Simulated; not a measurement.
# BaF6Cr, PBE: a self-consistent calculation at fixed positions

Program: an electronic-structure code (development build), plane waves with its own PAW datasets. The cell is strained, with displaced atoms. It was generated, and needn't be a real material.

## Input

Lengths are in Å, energies in eV and positions fractional. Keys for the starting density, mixing and convergence are left out.

```yaml
crystal:
  lattice:
    - [3.766999, 2.188525, 2.456552]
    - [-3.758252, 2.191325, 2.440591]
    - [0.006798, -4.367012, 2.437157]
  atoms:
    - { symbol: Ba, position: [0.530661, 0.519906, 0.547252] }
    - { symbol: F, position: [0.32069, 0.965997, 0.256166] }
    - { symbol: F, position: [0.266687, 0.25925, 0.895782] }
    - { symbol: F, position: [0.899932, 0.264468, 0.228145] }
    - { symbol: F, position: [0.755347, 0.101982, 0.767015] }
    - { symbol: F, position: [0.052507, 0.733371, 0.721751] }
    - { symbol: F, position: [0.707811, 0.687864, 0.13477] }
    - { symbol: Cr, position: [0.002705, 0.029546, 0.970721] }
kpoints:
  mp_grid: { grid: [4, 4, 4], shift: [0.0, 0.0, 0.5] }
magnetization:
  spin_polarized: false
scf:
  occupations: { method: fermi_dirac }
  lower_state_search: "off"
hamiltonian:
  pseudopotentials: { kind: paw }
  xc: pbe
basis:
  ecutwfc: 420
```

## Result

- Free energy: -14182.6910 eV per cell, -1772.8364 eV per atom (its zero depends on the PAW datasets)
- Energy extrapolated to zero smearing: -14182.5074 eV per cell
- Valence electrons: 66
- k-points at the start of the run: 32
- Spin: not polarised

Electrons near each atom are the smooth valence density's integral over a sphere (radii in Å: Ba 1.40, F 0.96, Cr 1.40). The spheres may overlap, only waves up to 11 Å⁻¹ are summed, and the values aren't ionic charges.

| Atom | Electrons |
|---|---|
| Ba 1 | 7.31 |
| F 2 | 6.65 |
| F 3 | 6.72 |
| F 4 | 6.70 |
| F 5 | 6.84 |
| F 6 | 6.71 |
| F 7 | 6.65 |
| Cr 8 | 15.58 |

Long-wave Fourier components of the smooth valence density, as its integral over the cell times exp(-iG·r), in electrons:

| h k l | d, Å | Re | Im |
|---|---|---|---|
| 1 0 0 | 4.888 | 11.6 | 3.12 |
| 0 0 1 | 4.880 | 14.9 | 2.69 |
| 0 1 0 | 4.872 | 12.4 | -4.12 |
| 0 1 -1 | 3.781 | 12.0 | -6.49 |
| 1 0 -1 | 3.779 | 11.0 | -5.14 |
| 1 -1 0 | 3.763 | 13.4 | -0.51 |
| 1 1 0 | 3.205 | 9.22 | -6.21 |
| 1 0 1 | 3.200 | 13.0 | 4.71 |
| 0 1 1 | 3.189 | 12.3 | -4.50 |
| 1 1 -1 | 2.997 | 20.9 | -8.95 |
| 1 -1 1 | 2.985 | 12.7 | 6.67 |
| 1 -1 -1 | 2.975 | 13.5 | -0.30 |
| 1 1 1 | 2.445 | -19.4 | 1.62 |
| 2 0 0 | 2.444 | -1.41 | 3.13 |

This state isn't known to be the ground state.
